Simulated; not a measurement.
# RbBi4P3, r2SCAN with spin-orbit coupling: a self-consistent calculation at fixed positions

Program: an electronic-structure code (development build), plane waves with its own PAW datasets. The cell is a known structure type with other elements put in, at an estimated volume. It was generated, and needn't be a real material.

## Input

Lengths are in Å, energies in eV and positions fractional. Keys for the starting density, mixing and convergence are left out.

```yaml
crystal:
  lattice:
    - [4.630442, 0.0, 0.0]
    - [0.0, 4.630442, 0.0]
    - [0.0, 0.0, 11.485703]
  atoms:
    - { symbol: Rb, position: [0.0, 0.0, 0.5] }
    - { symbol: Bi, position: [0.0, 0.5, 0.15773] }
    - { symbol: Bi, position: [0.5, 0.0, 0.15773] }
    - { symbol: Bi, position: [0.0, 0.5, 0.84227] }
    - { symbol: Bi, position: [0.5, 0.0, 0.84227] }
    - { symbol: P, position: [0.5, 0.5, 0.28642] }
    - { symbol: P, position: [0.5, 0.5, 0.71358] }
    - { symbol: P, position: [0.0, 0.0, 0.0] }
kpoints:
  mp_grid: { grid: [4, 4, 2], shift: [0.5, 0.5, 0.0] }
magnetization:
  noncollinear: true
  spin_orbit: true
scf:
  occupations: { method: fermi_dirac, width: 0.1135 }
hamiltonian:
  pseudopotentials: { kind: paw_fr }
  xc: r2scan
basis:
  ecutwfc: 500
```

## Result

- Free energy: -55056.9266 eV per cell, -6882.1158 eV per atom (its zero depends on the PAW datasets)
- Energy extrapolated to zero smearing: -55056.8335 eV per cell
- Valence electrons: 84
- k-points at the start of the run: 6
- Spin: spinor wavefunctions, with every site's spin moment under 0.01 μB

Electrons near each atom are the smooth valence density's integral over a sphere (radii in Å: Rb 1.40, Bi 1.40, P 1.39). The spheres may overlap, only waves up to 11 Å⁻¹ are summed, and the values aren't ionic charges.

| Atom | Electrons |
|---|---|
| Rb 1 | 7.43 |
| Bi 2 | 12.93 |
| Bi 3 | 12.93 |
| Bi 4 | 12.93 |
| Bi 5 | 12.93 |
| P 6 | 4.39 |
| P 7 | 4.39 |
| P 8 | 4.35 |

Long-wave Fourier components of the smooth valence density, as its integral over the cell times exp(-iG·r), in electrons:

| h k l | d, Å | Re | Im |
|---|---|---|---|
| 0 0 1 | 11.486 | 25.4 | 0.00 |
| 0 0 2 | 5.743 | -15.9 | 0.00 |
| 0 1 0 | 4.630 | 2.77 | 0.00 |
| 1 0 0 | 4.630 | 2.77 | 0.00 |
| 0 1 1 | 4.295 | -1.25 | 0.00 |
| 0 1 -1 | 4.295 | -1.25 | 0.00 |
| 1 0 1 | 4.295 | -1.25 | 0.00 |
| 1 0 -1 | 4.295 | -1.25 | 0.00 |
| 0 0 3 | 3.829 | -37.9 | 0.00 |
| 0 1 2 | 3.605 | 12.0 | 0.00 |
| 0 1 -2 | 3.605 | 12.0 | 0.00 |
| 1 0 2 | 3.605 | 12.0 | 0.00 |
| 1 0 -2 | 3.605 | 12.0 | 0.00 |
| 1 1 0 | 3.274 | -23.6 | 0.00 |

This state isn't known to be the ground state.
